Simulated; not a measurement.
# As2Sb2O4TbBi2I, r2SCAN: a self-consistent calculation at fixed positions

Program: an electronic-structure code (development build), plane waves with its own PAW datasets. The cell is a stack of two films. It was generated, and needn't be a real material.

## Input

Lengths are in Å, energies in eV and positions fractional. Keys for the starting density, mixing and convergence are left out.

```yaml
crystal:
  lattice:
    - [4.205193, 0.188746, 0.114194]
    - [-0.794548, 3.825807, -0.012245]
    - [0.468364, 0.063081, 16.47618]
  atoms:
    - { symbol: As, position: [0.214161, 0.800809, 0.051568] }
    - { symbol: As, position: [0.920316, 0.179432, 0.245692] }
    - { symbol: Sb, position: [0.589881, 0.534314, 0.150488] }
    - { symbol: Sb, position: [0.283965, 0.847457, 0.338983] }
    - { symbol: O, position: [0.300736, 0.809465, 0.68268] }
    - { symbol: O, position: [0.873207, 0.298454, 0.681182] }
    - { symbol: O, position: [0.299093, 0.821859, 0.845422] }
    - { symbol: O, position: [0.820453, 0.323109, 0.845894] }
    - { symbol: Tb, position: [0.822891, 0.788971, 0.766355] }
    - { symbol: Bi, position: [0.342626, 0.312849, 0.608481] }
    - { symbol: Bi, position: [0.298915, 0.3059, 0.917748] }
    - { symbol: I, position: [0.82668, 0.799336, 0.488112] }
kpoints:
  mp_grid: { grid: [4, 5, 2], shift: [0.5, 0.5, 0.0] }
magnetization:
  spin_polarized: false
scf:
  occupations: { method: fermi_dirac }
  lower_state_search: standard
hamiltonian:
  pseudopotentials: { kind: paw }
  xc: r2scan
basis:
  ecutwfc: 500
```

## Result

- Free energy: -67304.3376 eV per cell, -5608.6948 eV per atom (its zero depends on the PAW datasets)
- Energy extrapolated to zero smearing: -67304.2816 eV per cell
- Valence electrons: 150
- k-points at the start of the run: 20
- Spin: not polarised

Electrons near each atom are the smooth valence density's integral over a sphere (radii in Å: As 1.40, Sb 1.40, O 0.95, Tb 1.40, Bi 1.40, I 1.40). The spheres may overlap, only waves up to 11 Å⁻¹ are summed, and the values aren't ionic charges.

| Atom | Electrons |
|---|---|
| As 1 | 13.93 |
| As 2 | 13.92 |
| Sb 3 | 12.94 |
| Sb 4 | 12.88 |
| O 5 | 5.64 |
| O 6 | 5.64 |
| O 7 | 5.66 |
| O 8 | 5.64 |
| Tb 9 | 16.73 |
| Bi 10 | 12.61 |
| Bi 11 | 12.63 |
| I 12 | 15.13 |

Long-wave Fourier components of the smooth valence density, as its integral over the cell times exp(-iG·r), in electrons:

| h k l | d, Å | Re | Im |
|---|---|---|---|
| 0 0 1 | 16.457 | 3.65 | 10.6 |
| 0 0 2 | 8.229 | -16.9 | -3.60 |
| 0 0 3 | 5.486 | -6.36 | 0.76 |
| 1 0 0 | 4.151 | 7.67 | -6.64 |
| 0 0 4 | 4.114 | 1.10 | -6.00 |
| 1 0 1 | 4.079 | -7.92 | -11.9 |
| 1 0 -1 | 3.973 | -2.69 | -14.3 |
| 0 1 0 | 3.858 | 4.59 | 17.9 |
| 1 0 2 | 3.792 | -5.39 | -10.5 |
| 0 1 1 | 3.759 | -9.00 | -7.53 |
| 0 1 -1 | 3.753 | -8.97 | -0.52 |
| 1 0 -2 | 3.626 | -11.7 | -25.8 |
| 0 1 2 | 3.498 | -8.33 | 19.9 |
| 0 1 -2 | 3.488 | 1.04 | -7.04 |

This state isn't known to be the ground state.
